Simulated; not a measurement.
# Pt3Mg3Nd3, PBE: a self-consistent calculation at fixed positions

Program: an electronic-structure code (development build), plane waves with its own PAW datasets. The cell is disordered. It was generated, and needn't be a real material.

## Input

Lengths are in Å, energies in eV and positions fractional. Keys for the starting density, mixing and convergence are left out.

```yaml
crystal:
  lattice:
    - [6.936662, 0.459615, -0.687823]
    - [1.135629, 5.761676, 0.602413]
    - [-0.279741, 0.172052, 5.409597]
  atoms:
    - { symbol: Pt, position: [0.134969, 0.012452, 0.753505] }
    - { symbol: Pt, position: [0.009049, 0.590028, 0.837343] }
    - { symbol: Mg, position: [0.593117, 0.623516, 0.526742] }
    - { symbol: Mg, position: [0.360935, 0.354024, 0.759351] }
    - { symbol: Mg, position: [0.750718, 0.068447, 0.598274] }
    - { symbol: Pt, position: [0.815001, 0.373969, 0.253551] }
    - { symbol: Nd, position: [0.251561, 0.215512, 0.258616] }
    - { symbol: Nd, position: [0.566792, 0.845867, 0.991434] }
    - { symbol: Nd, position: [0.030576, 0.775854, 0.317102] }
kpoints:
  mp_grid: { grid: [3, 3, 4], shift: [0.5, 0.0, 0.5] }
magnetization:
  spin_polarized: false
scf:
  occupations: { method: fermi_dirac }
  lower_state_search: "off"
hamiltonian:
  pseudopotentials: { kind: paw }
  xc: pbe
basis:
  ecutwfc: 420
```

## Result

- Free energy: -65331.2122 eV per cell, -7259.0236 eV per atom (its zero depends on the PAW datasets)
- Energy extrapolated to zero smearing: -65330.3233 eV per cell
- Valence electrons: 126
- k-points at the start of the run: 18
- Spin: not polarised

Electrons near each atom are the smooth valence density's integral over a sphere (radii in Å: Pt 1.40, Mg 1.40, Nd 1.40). The spheres may overlap, only waves up to 11 Å⁻¹ are summed, and the values aren't ionic charges.

| Atom | Electrons |
|---|---|
| Pt 1 | 16.90 |
| Pt 2 | 16.93 |
| Mg 3 | 9.05 |
| Mg 4 | 9.14 |
| Mg 5 | 9.16 |
| Pt 6 | 16.91 |
| Nd 7 | 11.64 |
| Nd 8 | 11.66 |
| Nd 9 | 11.62 |

Long-wave Fourier components of the smooth valence density, as its integral over the cell times exp(-iG·r), in electrons:

| h k l | d, Å | Re | Im |
|---|---|---|---|
| 1 0 0 | 6.656 | 20.6 | -0.20 |
| 0 1 0 | 5.644 | -1.89 | 0.62 |
| 0 0 1 | 5.286 | -1.57 | 8.49 |
| 1 1 0 | 5.020 | -9.36 | -7.24 |
| 1 0 -1 | 4.571 | -12.6 | -7.99 |
| 0 1 1 | 4.223 | -10.5 | 14.1 |
| 1 -1 0 | 3.828 | 4.32 | -14.1 |
| 1 0 1 | 3.811 | 15.2 | -6.72 |
| 1 1 1 | 3.655 | -30.1 | -1.66 |
| 1 1 -1 | 3.625 | -4.40 | -0.57 |
| 0 1 -1 | 3.574 | 5.80 | -3.83 |
| 1 -1 -1 | 3.483 | -7.34 | -10.2 |
| 2 0 0 | 3.328 | 0.67 | -12.1 |
| 2 1 0 | 3.277 | 12.4 | 16.4 |

This state isn't known to be the ground state.
